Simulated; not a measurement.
# NdSe, PBE +U with spin-orbit coupling: a self-consistent calculation at fixed positions

Program: an electronic-structure code (development build), plane waves with its own PAW datasets. The cell is a known structure type with other elements put in, at an estimated volume. It was generated, and needn't be a real material.

## Input

Lengths are in Å, energies in eV and positions fractional. Keys for the starting density, mixing and convergence are left out.

```yaml
crystal:
  lattice:
    - [0.0, 3.05730055, 3.05730055]
    - [3.05730055, 0.0, 3.05730055]
    - [3.05730055, 3.05730055, 0.0]
  atoms:
    - { symbol: Nd, position: [0.0, 0.0, 0.0] }
    - { symbol: Se, position: [0.5, 0.5, 0.5] }
kpoints:
  mp_grid: { grid: [5, 5, 5], shift: [0.0, 0.0, 0.0] }
magnetization:
  noncollinear: true
  spin_orbit: true
scf:
  occupations: { method: gaussian, width: 0.0153 }
hamiltonian:
  pseudopotentials: { kind: paw_fr }
  xc: pbe
  hubbard:
    projectors: all-electron-ortho-atomic
    sites: [{ species: Nd, l: f, u_eff: 3.11 }]
basis:
  ecutwfc: 420
```

## Result

- Free energy: -12808.6125 eV per cell, -6404.3062 eV per atom (its zero depends on the PAW datasets)
- Energy extrapolated to zero smearing: -12808.6123 eV per cell
- Valence electrons: 30
- k-points at the start of the run: 63 (the crystal's symmetry wasn't imposed)
- Spin: spinor wavefunctions, with every site's spin moment under 0.01 μB

Electrons near each atom are the smooth valence density's integral over a sphere (radii in Å: Nd 1.40, Se 1.40). The spheres may overlap, only waves up to 11 Å⁻¹ are summed, and the values aren't ionic charges.

| Atom | Electrons |
|---|---|
| Nd 1 | 11.55 |
| Se 2 | 15.09 |

Eigenvalues of the Hubbard occupation matrices (spin and orbital together):

- Nd 1 4f: 0.00 0.00 0.01 0.01 0.01 0.01 0.01 0.01 0.01 0.01 0.81 0.81 0.97 0.97

Long-wave Fourier components of the smooth valence density, as its integral over the cell times exp(-iG·r), in electrons:

| h k l | d, Å | Re | Im |
|---|---|---|---|
| 0 1 0 | 3.530 | -4.13 | 0.00 |
| 1 0 0 | 3.530 | -4.13 | 0.00 |
| 0 0 1 | 3.530 | -4.13 | 0.00 |
| 1 1 1 | 3.530 | -4.13 | 0.00 |
| 0 1 1 | 3.057 | 17.8 | 0.00 |
| 1 0 1 | 3.057 | 17.8 | 0.00 |
| 1 1 0 | 3.057 | 17.8 | 0.00 |
| 0 1 -1 | 2.162 | 12.3 | 0.00 |
| 1 0 -1 | 2.162 | 12.3 | 0.00 |
| 1 1 2 | 2.162 | 12.3 | 0.00 |
| 1 2 1 | 2.162 | 12.3 | 0.00 |
| 1 -1 0 | 2.162 | 12.3 | 0.00 |
| 2 1 1 | 2.162 | 12.3 | 0.00 |
| 0 1 2 | 1.844 | -4.47 | 0.00 |

A later search on this cell and these settings reached a state 1099 meV per atom lower, so the state above isn't the ground state. An open f shell has many self-consistent states, and a run often ends in a higher one.
